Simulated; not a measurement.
# O6Cr2, PBE: a self-consistent calculation at fixed positions

Program: an electronic-structure code (development build), plane waves with its own PAW datasets. The cell is strained, with displaced atoms. It was generated, and needn't be a real material.

## Input

Lengths are in Å, energies in eV and positions fractional. Keys for the starting density, mixing and convergence are left out.

```yaml
crystal:
  lattice:
    - [2.31944332, 4.13511199, 0.01882335]
    - [2.25156533, -4.09712348, -0.00700663]
    - [-0.01417068, -0.0173357, -5.68578793]
  atoms:
    - { symbol: O, position: [0.13097682, 0.4542594, 0.75356745] }
    - { symbol: O, position: [0.46422451, 0.15469597, 0.24650341] }
    - { symbol: Cr, position: [0.86898885, 0.10703495, 0.76494969] }
    - { symbol: Cr, position: [0.12251461, 0.9337771, 0.24921921] }
    - { symbol: O, position: [0.86425721, 0.89807463, 0.99812727] }
    - { symbol: O, position: [0.86319035, 0.86113891, 0.49579076] }
    - { symbol: O, position: [0.68429231, 0.22933374, 0.76344317] }
    - { symbol: O, position: [0.19173415, 0.66026318, 0.24859458] }
kpoints:
  mp_grid: { grid: [5, 5, 3], shift: [0.0, 0.0, 0.0] }
magnetization:
  spin_polarized: false
scf:
  occupations: { method: cold, width: 0.0213 }
  lower_state_search: "off"
hamiltonian:
  pseudopotentials: { kind: paw }
  xc: pbe
basis:
  ecutwfc: 420
```

## Result

- Free energy: -10148.1555 eV per cell, -1268.5194 eV per atom (its zero depends on the PAW datasets)
- Energy extrapolated to zero smearing: -10148.1555 eV per cell
- Valence electrons: 64
- k-points at the start of the run: 38
- Spin: not polarised

Electrons near each atom are the smooth valence density's integral over a sphere (radii in Å: O 0.95, Cr 1.40). The spheres may overlap, only waves up to 11 Å⁻¹ are summed, and the values aren't ionic charges.

| Atom | Electrons |
|---|---|
| O 1 | 6.05 |
| O 2 | 6.14 |
| Cr 3 | 19.26 |
| Cr 4 | 17.94 |
| O 5 | 5.83 |
| O 6 | 5.67 |
| O 7 | 6.68 |
| O 8 | 5.88 |

Long-wave Fourier components of the smooth valence density, as its integral over the cell times exp(-iG·r), in electrons:

| h k l | d, Å | Re | Im |
|---|---|---|---|
| 0 0 1 | 5.686 | 1.92 | -0.17 |
| 1 -1 0 | 4.116 | 1.12 | 1.24 |
| 1 0 0 | 4.024 | 20.0 | 3.20 |
| 0 1 0 | 3.968 | 21.3 | -1.61 |
| 1 -1 -1 | 3.344 | 24.6 | 5.08 |
| 1 -1 1 | 3.324 | -25.6 | -1.34 |
| 1 0 -1 | 3.296 | 20.4 | -2.97 |
| 1 0 1 | 3.273 | -19.4 | 4.63 |
| 0 1 -1 | 3.256 | -14.5 | 3.52 |
| 0 1 1 | 3.252 | 17.5 | -7.12 |
| 0 0 2 | 2.843 | -26.0 | 2.59 |
| 2 -1 0 | 2.370 | -0.57 | 12.3 |
| 1 -1 -2 | 2.346 | 15.5 | 0.86 |
| 1 -2 0 | 2.335 | 6.54 | -13.0 |

This state isn't known to be the ground state.
